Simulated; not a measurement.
# CH4, a composed functional: a self-consistent calculation at fixed positions

Program: an electronic-structure code (development build), plane waves with its own PAW datasets. The system is an isolated atom, molecule or cluster in a periodic box.

## Input

Lengths are in Å, energies in eV and positions fractional. Keys for the starting density, mixing and convergence are left out.

```yaml
crystal:
  lattice:
    - [11.149189, 0.0, 0.0]
    - [0.0, 11.044473, 0.0]
    - [0.0, 0.0, 11.053323]
  atoms:
    - { symbol: C, position: [0.479886225, 0.520828605, 0.479865708] }
    - { symbol: H, position: [0.423920509, 0.572060201, 0.42759716] }
    - { symbol: H, position: [0.471180252, 0.54861482, 0.57240284] }
    - { symbol: H, position: [0.466065137, 0.427939799, 0.474807352] }
    - { symbol: H, position: [0.576079491, 0.537696597, 0.449461732] }
kpoints:
  mp_grid: { grid: [1, 1, 1], shift: [0.0, 0.0, 0.0] }
magnetization:
  spin_polarized: false
scf:
  occupations: { method: fermi_dirac }
  lower_state_search: "off"
hamiltonian:
  pseudopotentials: { kind: paw }
  xc:
    exchange: { pbe: { weight: 1.0, kappa: 0.803, mu: 0.1585 } }
    correlation: pbe
basis:
  ecutwfc: 420
```

## Result

- Free energy: -311.4496 eV per cell, -62.2899 eV per atom (its zero depends on the PAW datasets)
- Energy extrapolated to zero smearing: -311.4496 eV per cell
- Valence electrons: 8
- k-points at the start of the run: 1
- Spin: not polarised

Electrons near each atom are the smooth valence density's integral over a sphere (radii in Å: C 1.06, H 0.66). The spheres may overlap, only waves up to 11 Å⁻¹ are summed, and the values aren't ionic charges.

| Atom | Electrons |
|---|---|
| C 1 | 4.70 |
| H 2 | 0.96 |
| H 3 | 0.89 |
| H 4 | 0.93 |
| H 5 | 0.81 |

Long-wave Fourier components of the smooth valence density, as its integral over the cell times exp(-iG·r), in electrons:

| h k l | d, Å | Re | Im |
|---|---|---|---|
| 1 0 0 | 11.149 | -7.44 | -0.86 |
| 0 0 1 | 11.053 | -7.44 | -0.94 |
| 0 1 0 | 11.044 | -7.43 | 1.02 |
| 1 0 1 | 7.850 | 6.85 | 1.62 |
| 1 0 -1 | 7.850 | 7.00 | -0.05 |
| 1 1 0 | 7.846 | 7.02 | -0.14 |
| 1 -1 0 | 7.846 | 6.81 | 1.69 |
| 0 1 1 | 7.813 | 7.03 | -0.05 |
| 0 1 -1 | 7.813 | 6.80 | -1.77 |
| 1 1 1 | 6.398 | -6.57 | -0.68 |
| 1 1 -1 | 6.398 | -6.50 | 0.90 |
| 1 -1 1 | 6.398 | -6.20 | -2.28 |
| 1 -1 -1 | 6.398 | -6.51 | -0.79 |
| 2 0 0 | 5.575 | 5.99 | 1.52 |

This state isn't known to be the ground state.
